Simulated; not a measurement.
# Ag3Lu, PBE: a self-consistent calculation at fixed positions

Program: an electronic-structure code (development build), plane waves with its own PAW datasets. The cell is a crystal's, with a point defect. It was generated, and needn't be a real material.

## Input

Lengths are in Å, energies in eV and positions fractional. Keys for the starting density, mixing and convergence are left out.

```yaml
crystal:
  lattice:
    - [0.065202, -0.011992, 4.220724]
    - [3.308506, -3.39741, 2.172272]
    - [3.259597, 3.413703, -2.067687]
  atoms:
    - { symbol: Ag, position: [0.373518, 0.819887, 0.593852] }
    - { symbol: Ag, position: [0.576069, 0.187638, 0.394264] }
    - { symbol: Ag, position: [0.808717, 0.614666, 0.228061] }
    - { symbol: Lu, position: [0.962227, 0.017219, 0.045771] }
kpoints:
  mp_grid: { grid: [5, 4, 4], shift: [0.0, 0.0, 0.5] }
magnetization:
  spin_polarized: false
scf:
  occupations: { method: cold, width: 0.0228 }
  lower_state_search: "off"
hamiltonian:
  pseudopotentials: { kind: paw }
  xc: pbe
basis:
  ecutwfc: 420
```

## Result

- Free energy: -37503.6435 eV per cell, -9375.9109 eV per atom (its zero depends on the PAW datasets)
- Energy extrapolated to zero smearing: -37503.6435 eV per cell
- Valence electrons: 82
- k-points at the start of the run: 40
- Spin: not polarised

Electrons near each atom are the smooth valence density's integral over a sphere (radii in Å: Ag 1.40, Lu 1.40). The spheres may overlap, only waves up to 11 Å⁻¹ are summed, and the values aren't ionic charges.

| Atom | Electrons |
|---|---|
| Ag 1 | 18.09 |
| Ag 2 | 18.14 |
| Ag 3 | 18.11 |
| Lu 4 | 22.86 |

Long-wave Fourier components of the smooth valence density, as its integral over the cell times exp(-iG·r), in electrons:

| h k l | d, Å | Re | Im |
|---|---|---|---|
| 0 0 1 | 4.735 | -3.56 | -22.7 |
| 0 1 0 | 4.711 | 21.6 | 7.95 |
| 1 1 0 | 3.601 | 12.2 | -3.35 |
| 1 1 -1 | 3.594 | 0.78 | -7.69 |
| 1 0 0 | 3.576 | 0.93 | 13.9 |
| 1 0 -1 | 3.500 | 12.1 | 17.1 |
| 0 1 -1 | 3.400 | 13.3 | -5.97 |
| 0 1 1 | 3.283 | 0.73 | 3.89 |
| 1 2 -1 | 2.475 | -0.94 | 13.1 |
| 1 0 1 | 2.469 | 46.4 | 1.00 |
| 1 1 1 | 2.454 | 16.9 | 7.63 |
| 1 2 0 | 2.454 | 46.0 | 0.12 |
| 1 1 -2 | 2.448 | 42.8 | 13.1 |
| 1 -1 0 | 2.429 | -0.22 | -7.98 |

This state isn't known to be the ground state.
